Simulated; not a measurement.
# Sn2Rb4Au7, a composed functional: a self-consistent calculation at fixed positions

Program: an electronic-structure code (development build), plane waves with its own PAW datasets. The cell is strained, with displaced atoms. It was generated, and needn't be a real material.

## Input

Lengths are in Å, energies in eV and positions fractional. Keys for the starting density, mixing and convergence are left out.

```yaml
crystal:
  lattice:
    - [6.71797, 0.033116, 0.054758]
    - [-3.330306, 5.904573, -0.063132]
    - [-3.271353, 1.89829, 9.695458]
  atoms:
    - { symbol: Sn, position: [0.465032, 0.580113, 0.351045] }
    - { symbol: Sn, position: [0.515707, 0.435735, 0.641878] }
    - { symbol: Rb, position: [0.812137, 0.154796, 0.451123] }
    - { symbol: Rb, position: [0.177678, 0.784443, 0.56192] }
    - { symbol: Au, position: [0.990795, 0.975424, 0.006906] }
    - { symbol: Au, position: [0.818137, 0.22431, 0.7812] }
    - { symbol: Au, position: [0.79591, 0.807461, 0.757496] }
    - { symbol: Au, position: [0.193966, 0.204699, 0.76826] }
    - { symbol: Au, position: [0.171602, 0.791402, 0.218463] }
    - { symbol: Au, position: [0.828245, 0.799098, 0.244919] }
    - { symbol: Au, position: [0.201313, 0.174363, 0.221289] }
    - { symbol: Rb, position: [0.680715, 0.324654, 0.044629] }
    - { symbol: Rb, position: [0.283487, 0.70941, 0.939655] }
kpoints:
  mp_grid: { grid: [3, 3, 2], shift: [0.0, 0.5, 0.5] }
magnetization:
  spin_polarized: false
scf:
  occupations: { method: fermi_dirac }
  lower_state_search: "off"
hamiltonian:
  pseudopotentials: { kind: paw }
  xc: { exchange: r2scan, correlation: pbesol }
basis:
  ecutwfc: 500
```

## Result

- Free energy: -117479.0263 eV per cell, -9036.8482 eV per atom (its zero depends on the PAW datasets)
- Energy extrapolated to zero smearing: -117478.9718 eV per cell
- Valence electrons: 197
- k-points at the start of the run: 9
- Spin: not polarised

Electrons near each atom are the smooth valence density's integral over a sphere (radii in Å: Sn 1.40, Rb 1.40, Au 1.40). The spheres may overlap, only waves up to 11 Å⁻¹ are summed, and the values aren't ionic charges.

| Atom | Electrons |
|---|---|
| Sn 1 | 12.30 |
| Sn 2 | 12.39 |
| Rb 3 | 7.47 |
| Rb 4 | 7.47 |
| Au 5 | 18.06 |
| Au 6 | 17.89 |
| Au 7 | 17.90 |
| Au 8 | 18.02 |
| Au 9 | 18.18 |
| Au 10 | 18.14 |
| Au 11 | 18.01 |
| Rb 12 | 7.47 |
| Rb 13 | 7.47 |

Long-wave Fourier components of the smooth valence density, as its integral over the cell times exp(-iG·r), in electrons:

| h k l | d, Å | Re | Im |
|---|---|---|---|
| 0 0 1 | 9.733 | 15.9 | 0.43 |
| 0 1 0 | 5.816 | 25.6 | 5.48 |
| 1 0 0 | 5.762 | 32.4 | -1.12 |
| 1 -1 -1 | 5.684 | 21.2 | -4.47 |
| 0 1 1 | 5.463 | 55.7 | -6.39 |
| 1 -1 0 | 5.442 | 55.1 | -5.83 |
| 1 0 -1 | 5.429 | 50.4 | 0.99 |
| 0 0 2 | 4.867 | -60.7 | -2.95 |
| 0 1 -1 | 4.626 | -9.22 | 2.87 |
| 1 0 1 | 4.592 | 1.03 | -5.01 |
| 1 -1 -2 | 4.506 | -8.88 | 6.80 |
| 1 -1 1 | 4.164 | -10.8 | -8.76 |
| 0 1 2 | 4.133 | -5.29 | -0.92 |
| 1 0 -2 | 4.122 | -2.47 | 3.13 |

This state isn't known to be the ground state.
